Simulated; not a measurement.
# Co3S2Sn2, a composed functional: a self-consistent calculation at fixed positions

Program: an electronic-structure code (development build), plane waves with its own PAW datasets. The cell is strained, with displaced atoms. It was generated, and needn't be a real material.

## Input

Lengths are in Å, energies in eV and positions fractional. Keys for the starting density, mixing and convergence are left out.

```yaml
crystal:
  lattice:
    - [2.6838, 4.684737, -0.015077]
    - [-2.705403, 4.69721, -0.011453]
    - [0.004241, -3.139823, 4.435754]
  atoms:
    - { symbol: Co, position: [0.982606, 0.002025, 0.50266] }
    - { symbol: Co, position: [0.515112, 0.984391, 0.47968] }
    - { symbol: Co, position: [0.004464, 0.492877, 0.504969] }
    - { symbol: S, position: [0.282323, 0.274864, 0.844577] }
    - { symbol: S, position: [0.717356, 0.711956, 0.146272] }
    - { symbol: Sn, position: [0.499653, 0.508518, 0.488318] }
    - { symbol: Sn, position: [0.996798, 0.004864, 0.978151] }
kpoints:
  mp_grid: { grid: [3, 2, 2], shift: [0, 0, 0] }
magnetization:
  spin_polarized: false
scf:
  occupations: { method: gaussian, width: 0.0996 }
hamiltonian:
  pseudopotentials: { kind: paw }
  xc: { preset: r2scan0, exx: 0.206 }
basis:
  ecutwfc: 500
```

## Result

The hybrid ran on the mesh above. Its free energy and density were then corrected to a 4×4×4 mesh, by adding the change that an r2SCAN run showed between the two meshes.

- Free energy: -29276.0298 eV per cell, -4182.2900 eV per atom (its zero depends on the PAW datasets)
- Valence electrons: 91
- k-points at the start of the run: 8
- Spin: not polarised

Electrons near each atom are the smooth valence density's integral over a sphere (radii in Å: Co 1.39, S 1.32, Sn 1.40). The spheres may overlap, only waves up to 11 Å⁻¹ are summed, and the values aren't ionic charges.

| Atom | Electrons |
|---|---|
| Co 1 | 17.19 |
| Co 2 | 17.19 |
| Co 3 | 17.14 |
| S 4 | 5.55 |
| S 5 | 5.66 |
| Sn 6 | 12.26 |
| Sn 7 | 12.20 |

Long-wave Fourier components of the smooth valence density, as its integral over the cell times exp(-iG·r), in electrons:

| h k l | d, Å | Re | Im |
|---|---|---|---|
| 1 1 -1 | 4.431 | 12.8 | -3.06 |
| 0 0 1 | 4.427 | -39.3 | -0.35 |
| 0 1 0 | 4.414 | 13.0 | 0.78 |
| 1 0 0 | 4.395 | 13.0 | 2.78 |
| 0 1 -1 | 3.830 | -1.41 | -1.50 |
| 1 0 -1 | 3.824 | -1.55 | -6.61 |
| 1 1 0 | 3.821 | -1.33 | 0.22 |
| 1 1 -2 | 2.717 | 5.49 | 0.05 |
| 1 2 -1 | 2.710 | 6.91 | -5.04 |
| 0 1 1 | 2.706 | 5.92 | -1.05 |
| 1 0 1 | 2.700 | 5.54 | 1.78 |
| 2 1 -1 | 2.699 | 7.46 | -1.58 |
| 1 -1 0 | 2.695 | 7.10 | 5.25 |
| 1 2 -2 | 2.316 | 12.4 | 3.97 |

This state isn't known to be the ground state.
